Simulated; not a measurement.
# SnNbRh, PBE: a self-consistent calculation at fixed positions

Program: an electronic-structure code (development build), plane waves with its own PAW datasets. The cell is strained, with displaced atoms. It was generated, and needn't be a real material.

## Input

Lengths are in Å, energies in eV and positions fractional. Keys for the starting density, mixing and convergence are left out.

```yaml
crystal:
  lattice:
    - [-0.000231, 3.080457, 3.076643]
    - [3.133602, -0.020595, 3.097007]
    - [3.108758, 3.075976, 0.004249]
  atoms:
    - { symbol: Sn, position: [0.221623, 0.293484, 0.286757] }
    - { symbol: Nb, position: [0.015326, 0.013319, 0.96684] }
    - { symbol: Rh, position: [0.515036, 0.535193, 0.458591] }
kpoints:
  mp_grid: { grid: [5, 5, 5], shift: [0.0, 0.0, 0.5] }
magnetization:
  spin_polarized: false
scf:
  occupations: { method: fermi_dirac }
  lower_state_search: "off"
hamiltonian:
  pseudopotentials: { kind: paw }
  xc: pbe
basis:
  ecutwfc: 420
```

## Result

- Free energy: -16977.5661 eV per cell, -5659.1887 eV per atom (its zero depends on the PAW datasets)
- Energy extrapolated to zero smearing: -16977.5161 eV per cell
- Valence electrons: 44
- k-points at the start of the run: 63
- Spin: not polarised

Electrons near each atom are the smooth valence density's integral over a sphere (radii in Å: Sn 1.40, Nb 1.40, Rh 1.40). The spheres may overlap, only waves up to 11 Å⁻¹ are summed, and the values aren't ionic charges.

| Atom | Electrons |
|---|---|
| Sn 1 | 12.91 |
| Nb 2 | 11.34 |
| Rh 3 | 16.31 |

Long-wave Fourier components of the smooth valence density, as the integral over the cell of the density times exp(-iG·r), in electrons:

| h k l | d, Å | Re | Im |
|---|---|---|---|
| 0 1 0 | 3.603 | -6.48 | -7.00 |
| 1 0 0 | 3.571 | -2.50 | -8.79 |
| 1 1 1 | 3.571 | -1.17 | 9.74 |
| 0 0 1 | 3.564 | -6.13 | -10.5 |
| 0 1 1 | 3.121 | 10.6 | 5.46 |
| 1 0 1 | 3.088 | 9.32 | 3.04 |
| 1 1 0 | 3.085 | 8.87 | -3.86 |
| 1 -1 0 | 2.204 | 17.4 | 3.48 |
| 1 2 1 | 2.203 | 16.7 | -5.66 |
| 0 1 -1 | 2.188 | 16.6 | -4.98 |
| 1 1 2 | 2.187 | 16.6 | -0.52 |
| 1 0 -1 | 2.185 | 16.6 | -1.61 |
| 2 1 1 | 2.177 | 17.6 | -2.28 |
| 0 2 1 | 1.887 | 0.82 | 4.57 |

This state isn't known to be the ground state.
